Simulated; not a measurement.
# Be3F6, r2SCAN: a self-consistent calculation at fixed positions

Program: an electronic-structure code (development build), plane waves with its own PAW datasets. The cell is a known structure type with other elements put in, at an estimated volume, with no exact symmetry. It was generated, and needn't be a real material.

## Input

Lengths are in Å, energies in eV and positions fractional. Keys for the starting density, mixing and convergence are left out.

```yaml
crystal:
  lattice:
    - [2.53872125, 4.31979586, 0.05046309]
    - [-2.40320483, 4.24155528, 0.00478469]
    - [0.05015287, 0.03502273, 5.50970078]
  atoms:
    - { symbol: Be, position: [0.503533, 0.502189, 0.989365] }
    - { symbol: Be, position: [0.527574, 0.989486, 0.321476] }
    - { symbol: Be, position: [0.983185, 0.489127, 0.644038] }
    - { symbol: F, position: [0.188903, 0.212716, 0.501091] }
    - { symbol: F, position: [0.805488, 0.409109, 0.830976] }
    - { symbol: F, position: [0.590296, 0.175547, 0.18] }
    - { symbol: F, position: [0.790265, 0.794226, 0.49903] }
    - { symbol: F, position: [0.189346, 0.600167, 0.85188] }
    - { symbol: F, position: [0.417052, 0.804218, 0.180668] }
kpoints:
  mp_grid: { grid: [4, 4, 3], shift: [0.5, 0.5, 0.5] }
magnetization:
  spin_polarized: false
scf:
  occupations: { method: gaussian, width: 0.0129 }
  lower_state_search: "off"
hamiltonian:
  pseudopotentials: { kind: paw }
  xc: r2scan
basis:
  ecutwfc: 500
```

## Result

- Free energy: -5151.2919 eV per cell, -572.3658 eV per atom (its zero depends on the PAW datasets)
- Energy extrapolated to zero smearing: -5151.2919 eV per cell
- Valence electrons: 48
- k-points at the start of the run: 24
- Spin: not polarised

Electrons near each atom are the smooth valence density's integral over a sphere (radii in Å: Be 1.31, F 0.96). The spheres may overlap, only waves up to 11 Å⁻¹ are summed, and the values aren't ionic charges.

| Atom | Electrons |
|---|---|
| Be 1 | 3.91 |
| Be 2 | 6.66 |
| Be 3 | 5.71 |
| F 4 | 6.85 |
| F 5 | 6.85 |
| F 6 | 6.88 |
| F 7 | 6.86 |
| F 8 | 6.78 |
| F 9 | 6.84 |

Long-wave Fourier components of the smooth valence density, as its integral over the cell times exp(-iG·r), in electrons:

| h k l | d, Å | Re | Im |
|---|---|---|---|
| 0 0 1 | 5.509 | -0.54 | -0.96 |
| 1 0 0 | 4.338 | -3.09 | 0.76 |
| 1 1 0 | 4.279 | -6.71 | -0.50 |
| 0 1 0 | 4.221 | -2.96 | 0.57 |
| 1 0 1 | 3.445 | -6.39 | 12.8 |
| 1 1 1 | 3.400 | 13.7 | 2.07 |
| 1 0 -1 | 3.372 | -6.12 | -14.2 |
| 0 1 -1 | 3.366 | -7.01 | 13.9 |
| 1 1 -1 | 3.359 | 12.3 | 0.17 |
| 0 1 1 | 3.336 | -6.16 | -12.4 |
| 0 0 2 | 2.754 | -0.51 | 1.40 |
| 2 1 0 | 2.505 | -4.22 | -1.10 |
| 1 -1 0 | 2.470 | -6.39 | 1.29 |
| 1 2 0 | 2.437 | -5.13 | 1.28 |

This state isn't known to be the ground state.
